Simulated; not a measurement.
# F2O2Cl2Pb4, PBE: a self-consistent calculation at fixed positions

Program: an electronic-structure code (development build), plane waves with its own PAW datasets. The cell is disordered. It was generated, and needn't be a real material.

## Input

Lengths are in Å, energies in eV and positions fractional. Keys for the starting density, mixing and convergence are left out.

```yaml
crystal:
  lattice:
    - [5.40924, 0.326604, -1.362415]
    - [0.452989, 6.040663, -1.13247]
    - [0.203548, 0.556945, 6.268383]
  atoms:
    - { symbol: F, position: [0.991745, 0.123421, 0.998412] }
    - { symbol: F, position: [0.263943, 0.366732, 0.996364] }
    - { symbol: O, position: [0.900327, 0.476268, 0.02869] }
    - { symbol: O, position: [0.613672, 0.190586, 0.989157] }
    - { symbol: Cl, position: [0.92744, 0.802857, 0.266802] }
    - { symbol: Cl, position: [0.34367, 0.959211, 0.483476] }
    - { symbol: Pb, position: [0.847659, 0.764329, 0.714807] }
    - { symbol: Pb, position: [0.404191, 0.440594, 0.634718] }
    - { symbol: Pb, position: [0.404541, 0.832202, 0.026754] }
    - { symbol: Pb, position: [0.877256, 0.283647, 0.392384] }
kpoints:
  mp_grid: { grid: [4, 3, 3], shift: [0.0, 0.0, 0.5] }
magnetization:
  spin_polarized: false
scf:
  occupations: { method: fermi_dirac }
  lower_state_search: "off"
hamiltonian:
  pseudopotentials: { kind: paw }
  xc: pbe
basis:
  ecutwfc: 420
```

## Result

- Free energy: -52528.4369 eV per cell, -5252.8437 eV per atom (its zero depends on the PAW datasets)
- Energy extrapolated to zero smearing: -52528.3467 eV per cell
- Valence electrons: 96
- k-points at the start of the run: 19
- Spin: not polarised

Electrons near each atom are the smooth valence density's integral over a sphere (radii in Å: F 0.96, O 0.95, Cl 1.28, Pb 1.40). The spheres may overlap, only waves up to 11 Å⁻¹ are summed, and the values aren't ionic charges.

| Atom | Electrons |
|---|---|
| F 1 | 6.57 |
| F 2 | 6.52 |
| O 3 | 5.29 |
| O 4 | 5.29 |
| Cl 5 | 6.17 |
| Cl 6 | 6.20 |
| Pb 7 | 11.84 |
| Pb 8 | 11.86 |
| Pb 9 | 11.77 |
| Pb 10 | 11.80 |

Long-wave Fourier components of the smooth valence density, as its integral over the cell times exp(-iG·r), in electrons:

| h k l | d, Å | Re | Im |
|---|---|---|---|
| 0 0 1 | 6.150 | 10.1 | 3.95 |
| 0 1 0 | 6.058 | -2.06 | -2.57 |
| 1 0 0 | 5.399 | 4.29 | 2.73 |
| 1 0 -1 | 4.514 | -3.24 | 4.49 |
| 0 1 -1 | 4.452 | 11.0 | 6.81 |
| 1 1 0 | 4.390 | 0.22 | -1.69 |
| 0 1 1 | 4.191 | -1.89 | -6.98 |
| 1 1 -1 | 3.971 | 10.2 | 0.92 |
| 1 -1 0 | 3.747 | 0.88 | 3.75 |
| 1 0 1 | 3.716 | 0.91 | -12.1 |
| 1 -1 -1 | 3.348 | -8.44 | -10.5 |
| 1 1 1 | 3.275 | -17.3 | -7.43 |
| 0 0 2 | 3.075 | 20.7 | -5.03 |
| 1 -1 1 | 3.070 | -2.88 | 21.0 |

This state isn't known to be the ground state.
